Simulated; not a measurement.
# NiTh, a composed functional: a self-consistent calculation at fixed positions

Program: an electronic-structure code (development build), plane waves with its own PAW datasets. The cell is a crystal's, with a point defect. It was generated, and needn't be a real material.

## Input

Lengths are in Å, energies in eV and positions fractional. Keys for the starting density, mixing and convergence are left out.

```yaml
crystal:
  lattice:
    - [-0.000631, 3.339347, 3.340549]
    - [3.340285, -0.000632, 3.34055]
    - [3.339538, 3.338601, 0.000115]
  atoms:
    - { symbol: Ni, position: [0.984517, 0.003818, 0.992142] }
    - { symbol: Th, position: [0.757817, 0.745093, 0.739291] }
kpoints:
  mp_grid: { grid: [5, 5, 5], shift: [0.0, 0.0, 0.0] }
magnetization:
  spin_polarized: false
scf:
  occupations: { method: cold, width: 0.1835 }
  lower_state_search: "off"
hamiltonian:
  pseudopotentials: { kind: paw }
  xc: { exchange: r2scan, correlation: pbe }
basis:
  ecutwfc: 500
```

## Result

- Free energy: -19085.2333 eV per cell, -9542.6167 eV per atom (its zero depends on the PAW datasets)
- Energy extrapolated to zero smearing: -19085.2375 eV per cell
- Valence electrons: 30
- k-points at the start of the run: 63
- Spin: not polarised

Electrons near each atom are the smooth valence density's integral over a sphere (radii in Å: Ni 1.38, Th 1.40). The spheres may overlap, only waves up to 11 Å⁻¹ are summed, and the values aren't ionic charges.

| Atom | Electrons |
|---|---|
| Ni 1 | 17.53 |
| Th 2 | 8.38 |

Long-wave Fourier components of the smooth valence density, as the integral over the cell of the density times exp(-iG·r), in electrons:

| h k l | d, Å | Re | Im |
|---|---|---|---|
| 0 1 0 | 3.857 | 15.0 | 5.20 |
| 1 0 0 | 3.857 | 15.3 | 7.03 |
| 1 1 1 | 3.856 | 15.3 | -3.70 |
| 0 0 1 | 3.856 | 14.8 | 6.30 |
| 1 1 0 | 3.341 | 9.71 | 1.13 |
| 0 1 1 | 3.340 | 9.76 | -0.09 |
| 1 0 1 | 3.339 | 9.59 | 2.01 |
| 1 -1 0 | 2.362 | 13.9 | 1.26 |
| 1 2 1 | 2.362 | 13.9 | 1.34 |
| 1 0 -1 | 2.362 | 14.0 | 0.31 |
| 2 1 1 | 2.362 | 13.7 | 2.58 |
| 0 1 -1 | 2.362 | 13.9 | -0.94 |
| 1 1 2 | 2.361 | 13.8 | 2.27 |
| 0 2 1 | 2.014 | 10.6 | -1.04 |

This state isn't known to be the ground state. Spin polarisation was switched off, and a magnetic state may lie much lower.
